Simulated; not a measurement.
# La2Al8Lu2, a composed functional: a self-consistent calculation at fixed positions

Program: an electronic-structure code (development build), plane waves with its own PAW datasets. The cell is a known structure type with other elements put in, then strained and with its atoms displaced. It was generated, and needn't be a real material.

## Input

Lengths are in Å, energies in eV and positions fractional. Keys for the starting density, mixing and convergence are left out.

```yaml
crystal:
  lattice:
    - [8.245299, -0.02226, -0.058298]
    - [-0.011799, 4.242669, 0.072145]
    - [-0.053165, 0.124124, 7.535027]
  atoms:
    - { symbol: La, position: [0.261943, 0.003889, 0.391792] }
    - { symbol: La, position: [0.751704, 0.015383, 0.599697] }
    - { symbol: Al, position: [0.004099, 0.99969, 0.01466] }
    - { symbol: Al, position: [0.477967, 0.990834, 0.003826] }
    - { symbol: Al, position: [0.248249, 0.494174, 0.022096] }
    - { symbol: Al, position: [0.745962, 0.484765, 0.984316] }
    - { symbol: Lu, position: [0.247171, 0.982132, 0.811218] }
    - { symbol: Lu, position: [0.745412, 0.002639, 0.184179] }
    - { symbol: Al, position: [0.049154, 0.47016, 0.715718] }
    - { symbol: Al, position: [0.451972, 0.506339, 0.713142] }
    - { symbol: Al, position: [0.565597, 0.495064, 0.299471] }
    - { symbol: Al, position: [0.946832, 0.499241, 0.296201] }
kpoints:
  mp_grid: { grid: [3, 4, 3], shift: [0.0, 0.0, 0.5] }
magnetization:
  spin_polarized: false
scf:
  occupations: { method: fermi_dirac }
  lower_state_search: "off"
hamiltonian:
  pseudopotentials: { kind: paw }
  xc: { exchange: { b88: 0.14, rpw86: 0.86 }, correlation: pbe }
basis:
  ecutwfc: 420
```

## Result

- Free energy: -46575.5384 eV per cell, -3881.2949 eV per atom (its zero depends on the PAW datasets)
- Energy extrapolated to zero smearing: -46575.4224 eV per cell
- Valence electrons: 96
- k-points at the start of the run: 19
- Spin: not polarised

Electrons near each atom are the smooth valence density's integral over a sphere (radii in Å: La 1.40, Al 1.40, Lu 1.40). The spheres may overlap, only waves up to 11 Å⁻¹ are summed, and the values aren't ionic charges.

| Atom | Electrons |
|---|---|
| La 1 | 8.19 |
| La 2 | 8.20 |
| Al 3 | 2.24 |
| Al 4 | 2.31 |
| Al 5 | 2.21 |
| Al 6 | 2.19 |
| Lu 7 | 23.54 |
| Lu 8 | 23.52 |
| Al 9 | 2.03 |
| Al 10 | 2.01 |
| Al 11 | 2.09 |
| Al 12 | 2.02 |

Long-wave Fourier components of the smooth valence density, as its integral over the cell times exp(-iG·r), in electrons:

| h k l | d, Å | Re | Im |
|---|---|---|---|
| 1 0 0 | 8.245 | -0.82 | -0.06 |
| 0 0 1 | 7.531 | 10.6 | -0.40 |
| 1 0 -1 | 5.600 | -32.8 | -1.36 |
| 1 0 1 | 5.522 | 33.3 | 1.00 |
| 0 1 0 | 4.241 | 47.8 | 0.81 |
| 2 0 0 | 4.122 | -48.4 | -0.79 |
| 1 -1 0 | 3.779 | -3.54 | 0.02 |
| 0 0 2 | 3.766 | -23.7 | -0.65 |
| 1 1 0 | 3.763 | 2.41 | -0.41 |
| 0 1 1 | 3.749 | 5.53 | 0.97 |
| 0 1 -1 | 3.644 | 9.51 | 1.39 |
| 2 0 -1 | 3.638 | -7.40 | -1.27 |
| 2 0 1 | 3.595 | -7.53 | -1.11 |
| 1 0 -2 | 3.443 | -35.2 | 1.02 |

This state isn't known to be the ground state.
